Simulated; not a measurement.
# As2O6Ba6B2, PBE: a self-consistent calculation at fixed positions

Program: an electronic-structure code (development build), plane waves with its own PAW datasets. The cell is strained, with displaced atoms. It was generated, and needn't be a real material.

## Input

Lengths are in Å, energies in eV and positions fractional. Keys for the starting density, mixing and convergence are left out.

```yaml
crystal:
  lattice:
    - [5.620911, 0.017513, 0.010847]
    - [-2.795289, 4.808125, -0.018349]
    - [0.026698, -0.036734, 13.743773]
  atoms:
    - { symbol: As, position: [0.998357, 0.995398, 0.998052] }
    - { symbol: As, position: [0.979173, 0.997493, 0.496974] }
    - { symbol: O, position: [0.530074, 0.045906, 0.244053] }
    - { symbol: O, position: [0.455961, 0.499574, 0.743948] }
    - { symbol: O, position: [0.978264, 0.480458, 0.24911] }
    - { symbol: O, position: [0.468938, 0.965536, 0.752457] }
    - { symbol: O, position: [0.53196, 0.473271, 0.244465] }
    - { symbol: O, position: [0.042734, 0.519195, 0.745966] }
    - { symbol: Ba, position: [0.31446, 0.653103, 0.100296] }
    - { symbol: Ba, position: [0.65839, 0.329421, 0.605356] }
    - { symbol: Ba, position: [0.330782, 0.666368, 0.40049] }
    - { symbol: Ba, position: [0.683566, 0.329384, 0.903259] }
    - { symbol: B, position: [0.333444, 0.665492, 0.749972] }
    - { symbol: B, position: [0.666086, 0.325271, 0.250993] }
    - { symbol: Ba, position: [0.005889, 0.00693, 0.2495] }
    - { symbol: Ba, position: [0.008361, 0.015963, 0.747614] }
kpoints:
  mp_grid: { grid: [4, 4, 2], shift: [0.5, 0.5, 0.5] }
magnetization:
  spin_polarized: false
scf:
  occupations: { method: fermi_dirac }
  lower_state_search: "off"
hamiltonian:
  pseudopotentials: { kind: paw }
  xc: pbe
basis:
  ecutwfc: 420
```

## Result

- Free energy: -49147.4339 eV per cell, -3071.7146 eV per atom (its zero depends on the PAW datasets)
- Energy extrapolated to zero smearing: -49147.4337 eV per cell
- Valence electrons: 132
- k-points at the start of the run: 16
- Spin: not polarised

Electrons near each atom are the smooth valence density's integral over a sphere (radii in Å: As 1.40, O 0.95, Ba 1.40, B 1.15). The spheres may overlap, only waves up to 11 Å⁻¹ are summed, and the values aren't ionic charges.

| Atom | Electrons |
|---|---|
| As 1 | 14.01 |
| As 2 | 14.00 |
| O 3 | 5.87 |
| O 4 | 5.83 |
| O 5 | 5.75 |
| O 6 | 5.79 |
| O 7 | 5.84 |
| O 8 | 5.82 |
| Ba 9 | 7.37 |
| Ba 10 | 7.37 |
| Ba 11 | 7.35 |
| Ba 12 | 7.35 |
| B 13 | 4.82 |
| B 14 | 5.02 |
| Ba 15 | 7.41 |
| Ba 16 | 7.42 |

Long-wave Fourier components of the smooth valence density, as the integral over the cell of the density times exp(-iG·r), in electrons:

| h k l | d, Å | Re | Im |
|---|---|---|---|
| 0 0 1 | 13.743 | 0.32 | 0.00 |
| 0 0 2 | 6.872 | -17.9 | -1.12 |
| 1 0 0 | 4.868 | 14.3 | -0.13 |
| 1 -1 0 | 4.842 | 11.6 | 1.68 |
| 0 1 0 | 4.817 | 12.6 | -2.16 |
| 1 0 1 | 4.590 | -1.59 | -1.49 |
| 1 0 -1 | 4.588 | 2.97 | -0.65 |
| 0 0 3 | 4.581 | 0.59 | -0.35 |
| 1 -1 1 | 4.575 | 2.52 | -1.62 |
| 1 -1 -1 | 4.558 | -4.47 | -1.68 |
| 0 1 -1 | 4.553 | -4.25 | -0.50 |
| 0 1 1 | 4.538 | 4.11 | -0.07 |
| 1 0 2 | 3.974 | 21.9 | 4.60 |
| 1 0 -2 | 3.971 | 23.0 | 1.53 |

This state isn't known to be the ground state.
